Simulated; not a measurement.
# CaPb3GdTl3, a composed functional: a self-consistent calculation at fixed positions

Program: an electronic-structure code (development build), plane waves with its own PAW datasets. The cell is a stack of two films. It was generated, and needn't be a real material.

## Input

Lengths are in Å, energies in eV and positions fractional. Keys for the starting density, mixing and convergence are left out.

```yaml
crystal:
  lattice:
    - [4.67755, 0.001739, 0.021226]
    - [0.001739, 4.716573, 0.010857]
    - [0.046002, 0.023529, 10.153509]
  atoms:
    - { symbol: Ca, position: [0.288135, 0.387887, 0.367622] }
    - { symbol: Pb, position: [0.814944, 0.941967, 0.340607] }
    - { symbol: Pb, position: [0.384516, 0.934473, 0.111442] }
    - { symbol: Pb, position: [0.855033, 0.473091, 0.154633] }
    - { symbol: Gd, position: [0.328872, 0.558054, 0.654316] }
    - { symbol: Tl, position: [0.321102, 0.025106, 0.867551] }
    - { symbol: Tl, position: [0.807528, 0.572871, 0.843123] }
    - { symbol: Tl, position: [0.853296, 0.026292, 0.642631] }
kpoints:
  mp_grid: { grid: [4, 4, 2], shift: [0.0, 0.5, 0.0] }
magnetization:
  spin_polarized: true
scf:
  occupations: { method: fermi_dirac }
hamiltonian:
  pseudopotentials: { kind: paw }
  xc: { exchange: { rpw86: 0.82, slater: 0.18 }, correlation: lyp }
basis:
  ecutwfc: 420
```

## Result

- Free energy: -81086.2020 eV per cell, -10135.7752 eV per atom (its zero depends on the PAW datasets)
- Energy extrapolated to zero smearing: -81086.1007 eV per cell
- Valence electrons: 109
- k-points at the start of the run: 16
- Spin: collinear
- Total spin moment of the cell: about 7.2 μB

Electrons near each atom are the smooth valence density's integral over a sphere (radii in Å: Ca 1.40, Pb 1.40, Gd 1.40, Tl 1.40). The spheres may overlap, only waves up to 11 Å⁻¹ are summed, and the values aren't ionic charges. The spin moments are the program's own, from other spheres that don't overlap.

| Atom | Electrons | Spin moment, μB |
|---|---|---|
| Ca 1 | 8.57 | 0.03 |
| Pb 2 | 12.19 | -0.01 |
| Pb 3 | 12.21 | 0.00 |
| Pb 4 | 12.16 | 0.00 |
| Gd 5 | 15.84 | 6.94 |
| Tl 6 | 11.51 | 0.00 |
| Tl 7 | 11.43 | 0.00 |
| Tl 8 | 11.43 | 0.00 |

Long-wave Fourier components of the smooth valence density, as its integral over the cell times exp(-iG·r), in electrons:

| h k l | d, Å | Re | Im |
|---|---|---|---|
| 0 0 1 | 10.153 | 1.83 | 5.44 |
| 0 0 2 | 5.077 | -19.8 | -7.12 |
| 0 1 0 | 4.716 | 1.01 | 7.47 |
| 1 0 0 | 4.677 | -0.42 | -0.34 |
| 0 1 1 | 4.285 | -1.51 | -2.00 |
| 0 1 -1 | 4.270 | 7.06 | 7.70 |
| 1 0 1 | 4.263 | 3.50 | -3.25 |
| 1 0 -1 | 4.234 | -11.7 | 3.54 |
| 0 1 2 | 3.463 | 9.64 | 4.14 |
| 1 0 2 | 3.455 | -7.56 | -3.33 |
| 0 1 -2 | 3.447 | 1.88 | -8.65 |
| 1 0 -2 | 3.425 | -0.62 | -8.59 |
| 0 0 3 | 3.384 | 5.19 | -1.85 |
| 1 1 0 | 3.322 | -5.57 | -0.09 |

This state isn't known to be the ground state.
